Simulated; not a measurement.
# S2TlRu2, PBE0: a self-consistent calculation at fixed positions

Program: an electronic-structure code (development build), plane waves with its own PAW datasets. The cell is a known structure type with other elements put in, at an estimated volume. It was generated, and needn't be a real material.

## Input

Lengths are in Å, energies in eV and positions fractional. Keys for the starting density, mixing and convergence are left out.

```yaml
crystal:
  lattice:
    - [0.0, 3.786355, 0.0]
    - [3.786355, 0.0, 0.0]
    - [1.893178, 1.893178, -6.556538]
  atoms:
    - { symbol: S, position: [0.3474, 0.3474, 0.3052] }
    - { symbol: S, position: [0.6526, 0.6526, 0.6948] }
    - { symbol: Tl, position: [0.0, 0.0, 0.0] }
    - { symbol: Ru, position: [0.75, 0.25, 0.5] }
    - { symbol: Ru, position: [0.25, 0.75, 0.5] }
kpoints:
  mp_grid: { grid: [3, 3, 2], shift: [0, 0, 0] }
magnetization:
  spin_polarized: false
scf:
  occupations: { method: fermi_dirac }
hamiltonian:
  pseudopotentials: { kind: paw }
  xc: pbe0
basis:
  ecutwfc: 420
```

## Result

The hybrid ran on the mesh above. Its free energy and density were then corrected to a 5×5×3 mesh, by adding the change that a PBE run showed between the two meshes.

- Free energy: -25011.3433 eV per cell, -5002.2687 eV per atom (its zero depends on the PAW datasets)
- Valence electrons: 57
- k-points at the start of the run: 8
- Spin: not polarised

Electrons near each atom are the smooth valence density's integral over a sphere (radii in Å: S 1.32, Tl 1.40, Ru 1.40). The spheres may overlap, only waves up to 11 Å⁻¹ are summed, and the values aren't ionic charges.

| Atom | Electrons |
|---|---|
| S 1 | 5.82 |
| S 2 | 5.82 |
| Tl 3 | 11.14 |
| Ru 4 | 15.75 |
| Ru 5 | 15.75 |

Long-wave Fourier components of the smooth valence density, as its integral over the cell times exp(-iG·r), in electrons:

| h k l | d, Å | Re | Im |
|---|---|---|---|
| 0 0 1 | 6.556 | -20.8 | 0.00 |
| 0 1 0 | 3.638 | 4.35 | 0.00 |
| 0 1 1 | 3.638 | 4.35 | 0.00 |
| 1 0 0 | 3.638 | 4.35 | 0.00 |
| 1 0 1 | 3.638 | 4.35 | 0.00 |
| 0 0 2 | 3.278 | 23.8 | 0.00 |
| 0 1 2 | 2.862 | 11.1 | 0.00 |
| 0 1 -1 | 2.862 | 11.1 | 0.00 |
| 1 0 2 | 2.862 | 11.1 | 0.00 |
| 1 0 -1 | 2.862 | 11.1 | 0.00 |
| 1 1 1 | 2.677 | -7.07 | 0.00 |
| 1 -1 0 | 2.677 | -7.13 | 0.00 |
| 1 1 0 | 2.479 | 20.2 | 0.00 |
| 1 1 2 | 2.479 | 20.2 | 0.00 |

This state isn't known to be the ground state.
